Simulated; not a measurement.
# I2Am2O2, PBE with spin-orbit coupling: a self-consistent calculation at fixed positions

Program: an electronic-structure code (development build), plane waves with its own PAW datasets. The cell matches entry 4031506 of the Crystallography Open Database, at 1.028 times its volume per atom.

## Input

Lengths are in Å, energies in eV and positions fractional. Keys for the starting density, mixing and convergence are left out.

```yaml
crystal:
  lattice:
    - [4.047921, 0.0, 0.0]
    - [0.0, 4.047921, 0.0]
    - [0.0, 0.0, 9.288723]
  atoms:
    - { symbol: I, position: [0.25, 0.25, 0.649] }
    - { symbol: I, position: [0.75, 0.75, 0.351] }
    - { symbol: Am, position: [0.25, 0.25, 0.206], spin: 6, spin_axis: [0.0, 0.0, 1.0] }
    - { symbol: Am, position: [0.75, 0.75, 0.794], spin: 6, spin_axis: [0.0, 0.0, 1.0] }
    - { symbol: O, position: [0.75, 0.25, 0.0] }
    - { symbol: O, position: [0.25, 0.75, 0.0] }
kpoints:
  mp_grid: { grid: [5, 5, 2], shift: [0.0, 0.0, 0.0] }
magnetization:
  noncollinear: true
  spin_orbit: true
scf:
  occupations: { method: cold, width: 0.0748 }
hamiltonian:
  pseudopotentials: { kind: paw_fr }
  xc: pbe
basis:
  ecutwfc: 420
```

## Result

- Free energy: -47609.9063 eV per cell, -7934.9844 eV per atom (its zero depends on the PAW datasets)
- Energy extrapolated to zero smearing: -47609.9072 eV per cell
- Valence electrons: 80
- k-points at the start of the run: 12
- Spin: spinor wavefunctions
- Total spin moment of the cell: about (0.0, 0.0, 11.4) μB

Electrons near each atom are the smooth valence density's integral over a sphere (radii in Å: I 1.40, Am 1.40, O 0.95). The spheres may overlap, only waves up to 11 Å⁻¹ are summed, and the values aren't ionic charges. The spin moments are the program's own, under a smooth weight round each atom that overlaps its neighbours', so an atom can show some of a neighbour's spin and they needn't add up to the total.

| Atom | Electrons | Spin moment (x, y, z), μB |
|---|---|---|
| I 1 | 15.21 | 0.00, 0.00, -0.01 |
| I 2 | 15.21 | 0.00, 0.00, -0.01 |
| Am 3 | 14.22 | 0.00, 0.00, 5.30 |
| Am 4 | 14.22 | 0.00, 0.00, 5.30 |
| O 5 | 5.39 | 0.00, 0.00, -0.48 |
| O 6 | 5.39 | 0.00, 0.00, -0.48 |

Long-wave Fourier components of the smooth valence density, as the integral over the cell of the density times exp(-iG·r), in electrons:

| h k l | d, Å | Re | Im |
|---|---|---|---|
| 0 0 1 | 9.289 | 1.46 | 0.00 |
| 0 0 2 | 4.644 | -17.9 | 0.00 |
| 0 1 1 | 3.711 | -1.14 | 0.00 |
| 0 1 -1 | 3.711 | 1.14 | 0.00 |
| 1 0 1 | 3.711 | -1.14 | 0.00 |
| 1 0 -1 | 3.711 | 1.14 | 0.00 |
| 0 0 3 | 3.096 | 15.8 | 0.00 |
| 0 1 2 | 3.051 | -28.8 | 0.00 |
| 0 1 -2 | 3.051 | 28.8 | 0.00 |
| 1 0 2 | 3.051 | -28.8 | 0.00 |
| 1 0 -2 | 3.051 | 28.8 | 0.00 |
| 1 1 0 | 2.862 | -27.2 | 0.00 |
| 1 -1 0 | 2.862 | 27.2 | 0.00 |
| 1 1 1 | 2.735 | 15.1 | 0.00 |

A later search on this cell and these settings reached a state 3.2 meV per atom lower, so the state above isn't the ground state. An open f shell has many self-consistent states, and a run often ends in a higher one.
